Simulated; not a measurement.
# Bi2O4Br2Sr2, r2SCAN: a self-consistent calculation at fixed positions

Program: an electronic-structure code (development build), plane waves with its own PAW datasets. The cell is strained, with displaced atoms. It was generated, and needn't be a real material.

## Input

Lengths are in Å, energies in eV and positions fractional. Keys for the starting density, mixing and convergence are left out.

```yaml
crystal:
  lattice:
    - [5.8486, 0.027179, -0.020654]
    - [2.894083, -6.463255, 0.006114]
    - [0.020218, 0.014476, -5.733916]
  atoms:
    - { symbol: Bi, position: [0.026639, 0.887614, 0.765906] }
    - { symbol: Bi, position: [0.921369, 0.145718, 0.238271] }
    - { symbol: O, position: [0.242131, 0.010028, 0.013198] }
    - { symbol: O, position: [0.737908, 0.00853, 0.491724] }
    - { symbol: O, position: [0.732504, 0.017444, 0.99411] }
    - { symbol: O, position: [0.256753, 0.003879, 0.498681] }
    - { symbol: Br, position: [0.734179, 0.529991, 0.770996] }
    - { symbol: Br, position: [0.257429, 0.480584, 0.286101] }
    - { symbol: Sr, position: [0.391647, 0.208265, 0.749332] }
    - { symbol: Sr, position: [0.637918, 0.776996, 0.287055] }
kpoints:
  mp_grid: { grid: [4, 3, 3], shift: [0.5, 0.5, 0.5] }
magnetization:
  spin_polarized: false
scf:
  occupations: { method: fermi_dirac }
  lower_state_search: "off"
hamiltonian:
  pseudopotentials: { kind: paw }
  xc: r2scan
basis:
  ecutwfc: 500
```

## Result

- Free energy: -39801.9449 eV per cell, -3980.1945 eV per atom (its zero depends on the PAW datasets)
- Energy extrapolated to zero smearing: -39801.9449 eV per cell
- Valence electrons: 88
- k-points at the start of the run: 18
- Spin: not polarised

Electrons near each atom are the smooth valence density's integral over a sphere (radii in Å: Bi 1.40, O 0.95, Br 1.40, Sr 1.40). The spheres may overlap, only waves up to 11 Å⁻¹ are summed, and the values aren't ionic charges.

| Atom | Electrons |
|---|---|
| Bi 1 | 12.83 |
| Bi 2 | 12.78 |
| O 3 | 5.67 |
| O 4 | 5.73 |
| O 5 | 5.77 |
| O 6 | 5.64 |
| Br 7 | 6.11 |
| Br 8 | 6.11 |
| Sr 9 | 8.12 |
| Sr 10 | 8.07 |

Long-wave Fourier components of the smooth valence density, as the integral over the cell of the density times exp(-iG·r), in electrons:

| h k l | d, Å | Re | Im |
|---|---|---|---|
| 0 1 0 | 6.477 | 32.1 | -2.71 |
| 0 0 1 | 5.734 | -0.33 | -0.33 |
| 1 0 0 | 5.349 | 9.43 | 4.36 |
| 1 1 0 | 5.312 | 6.84 | 1.73 |
| 0 1 -1 | 4.304 | 5.44 | -3.23 |
| 0 1 1 | 4.282 | -2.78 | -0.03 |
| 1 0 1 | 3.928 | 8.68 | 0.58 |
| 1 1 1 | 3.905 | -4.53 | -1.04 |
| 1 0 -1 | 3.895 | -3.08 | 0.78 |
| 1 1 -1 | 3.888 | 10.7 | -0.17 |
| 1 -1 0 | 3.489 | 13.1 | 1.02 |
| 1 2 0 | 3.458 | 10.2 | -0.26 |
| 0 2 0 | 3.238 | 14.9 | -3.45 |
| 1 -1 1 | 2.992 | 26.8 | 1.21 |

This state isn't known to be the ground state.
